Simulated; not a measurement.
# Tl3Tb, PBE: a self-consistent calculation at fixed positions

Program: an electronic-structure code (development build), plane waves with its own PAW datasets. The cell is a known structure type with other elements put in, at an estimated volume. It was generated, and needn't be a real material.

## Input

Lengths are in Å, energies in eV and positions fractional. Keys for the starting density, mixing and convergence are left out.

```yaml
crystal:
  lattice:
    - [4.695641, 0.0, 0.0]
    - [0.0, 4.695641, 0.0]
    - [0.0, 0.0, 4.695641]
  atoms:
    - { symbol: Tl, position: [0.0, 0.5, 0.5] }
    - { symbol: Tl, position: [0.5, 0.0, 0.5] }
    - { symbol: Tl, position: [0.5, 0.5, 0.0] }
    - { symbol: Tb, position: [0.0, 0.0, 0.0] }
kpoints:
  mp_grid: { grid: [4, 4, 4], shift: [0.5, 0.5, 0.5] }
magnetization:
  spin_polarized: false
scf:
  occupations: { method: fermi_dirac, width: 0.0148 }
  lower_state_search: "off"
hamiltonian:
  pseudopotentials: { kind: paw }
  xc: pbe
basis:
  ecutwfc: 420
```

## Result

- Free energy: -44271.5946 eV per cell, -11067.8986 eV per atom (its zero depends on the PAW datasets)
- Energy extrapolated to zero smearing: -44271.5696 eV per cell
- Valence electrons: 58
- k-points at the start of the run: 4
- Spin: not polarised

Electrons near each atom are the smooth valence density's integral over a sphere (radii in Å: Tl 1.40, Tb 1.40). The spheres may overlap, only waves up to 11 Å⁻¹ are summed, and the values aren't ionic charges.

| Atom | Electrons |
|---|---|
| Tl 1 | 11.34 |
| Tl 2 | 11.34 |
| Tl 3 | 11.34 |
| Tb 4 | 16.88 |

Long-wave Fourier components of the smooth valence density, as its integral over the cell times exp(-iG·r), in electrons:

| h k l | d, Å | Re | Im |
|---|---|---|---|
| 0 0 1 | 4.696 | 5.28 | 0.00 |
| 0 1 0 | 4.696 | 5.28 | 0.00 |
| 1 0 0 | 4.696 | 5.28 | 0.00 |
| 0 1 1 | 3.320 | 4.80 | 0.00 |
| 0 1 -1 | 3.320 | 4.80 | 0.00 |
| 1 0 1 | 3.320 | 4.80 | 0.00 |
| 1 0 -1 | 3.320 | 4.80 | 0.00 |
| 1 1 0 | 3.320 | 4.80 | 0.00 |
| 1 -1 0 | 3.320 | 4.80 | 0.00 |
| 1 1 1 | 2.711 | 29.0 | 0.00 |
| 1 1 -1 | 2.711 | 29.0 | 0.00 |
| 1 -1 1 | 2.711 | 29.0 | 0.00 |
| 1 -1 -1 | 2.711 | 29.0 | 0.00 |
| 0 0 2 | 2.348 | 24.4 | 0.00 |

A later search on this cell and these settings reached a state 13 meV per atom lower, so the state above isn't the ground state.
